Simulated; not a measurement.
# B2Tm2Zn2Te6, r2SCAN: a self-consistent calculation at fixed positions

Program: an electronic-structure code (development build), plane waves with its own PAW datasets. The cell is disordered. It was generated, and needn't be a real material.

## Input

Lengths are in Å, energies in eV and positions fractional. Keys for the starting density, mixing and convergence are left out.

```yaml
crystal:
  lattice:
    - [7.56156, 0.215356, -0.972584]
    - [0.222797, 6.637307, 0.12319]
    - [1.330146, 1.841767, 6.997843]
  atoms:
    - { symbol: B, position: [0.093707, 0.020437, 0.975304] }
    - { symbol: B, position: [0.071756, 0.082627, 0.330976] }
    - { symbol: Tm, position: [0.439269, 0.232815, 0.798647] }
    - { symbol: Tm, position: [0.837872, 0.891691, 0.691856] }
    - { symbol: Zn, position: [0.190152, 0.662881, 0.531689] }
    - { symbol: Zn, position: [0.353835, 0.413869, 0.307908] }
    - { symbol: Te, position: [0.962075, 0.490033, 0.308558] }
    - { symbol: Te, position: [0.731004, 0.898421, 0.152678] }
    - { symbol: Te, position: [0.669463, 0.484119, 0.048453] }
    - { symbol: Te, position: [0.927326, 0.365336, 0.749446] }
    - { symbol: Te, position: [0.20161, 0.632942, 0.939813] }
    - { symbol: Te, position: [0.45816, 0.969183, 0.45587] }
kpoints:
  mp_grid: { grid: [3, 3, 3], shift: [0.0, 0.0, 0.5] }
magnetization:
  spin_polarized: false
scf:
  occupations: { method: fermi_dirac }
  lower_state_search: standard
hamiltonian:
  pseudopotentials: { kind: paw }
  xc: r2scan
basis:
  ecutwfc: 500
```

## Result

- Free energy: -74772.5687 eV per cell, -6231.0474 eV per atom (its zero depends on the PAW datasets)
- Energy extrapolated to zero smearing: -74772.1826 eV per cell
- Valence electrons: 172
- k-points at the start of the run: 14
- Spin: not polarised

Electrons near each atom are the smooth valence density's integral over a sphere (radii in Å: B 1.15, Tm 1.40, Zn 1.40, Te 1.40). The spheres may overlap, only waves up to 11 Å⁻¹ are summed, and the values aren't ionic charges.

| Atom | Electrons |
|---|---|
| B 1 | 2.07 |
| B 2 | 2.00 |
| Tm 3 | 20.70 |
| Tm 4 | 20.72 |
| Zn 5 | 11.00 |
| Zn 6 | 10.95 |
| Te 7 | 13.96 |
| Te 8 | 13.99 |
| Te 9 | 14.04 |
| Te 10 | 14.04 |
| Te 11 | 14.04 |
| Te 12 | 14.03 |

Long-wave Fourier components of the smooth valence density, as its integral over the cell times exp(-iG·r), in electrons:

| h k l | d, Å | Re | Im |
|---|---|---|---|
| 1 0 0 | 7.604 | 1.99 | 7.49 |
| 0 0 1 | 7.067 | 1.52 | 15.9 |
| 0 1 0 | 6.382 | -13.6 | 3.31 |
| 0 1 1 | 5.543 | -5.94 | 7.57 |
| 1 0 1 | 5.313 | -5.77 | 18.1 |
| 1 0 -1 | 5.050 | -5.18 | 6.93 |
| 1 1 0 | 4.995 | -23.4 | 39.5 |
| 1 -1 0 | 4.788 | -10.2 | -0.98 |
| 1 1 1 | 4.653 | -4.01 | 4.96 |
| 1 -1 -1 | 4.323 | 4.81 | -11.7 |
| 0 1 -1 | 4.204 | -26.0 | -20.1 |
| 2 0 0 | 3.802 | -2.36 | 28.7 |
| 1 -1 1 | 3.682 | 25.2 | -6.93 |
| 1 1 -1 | 3.676 | 31.4 | -7.37 |

This state isn't known to be the ground state.
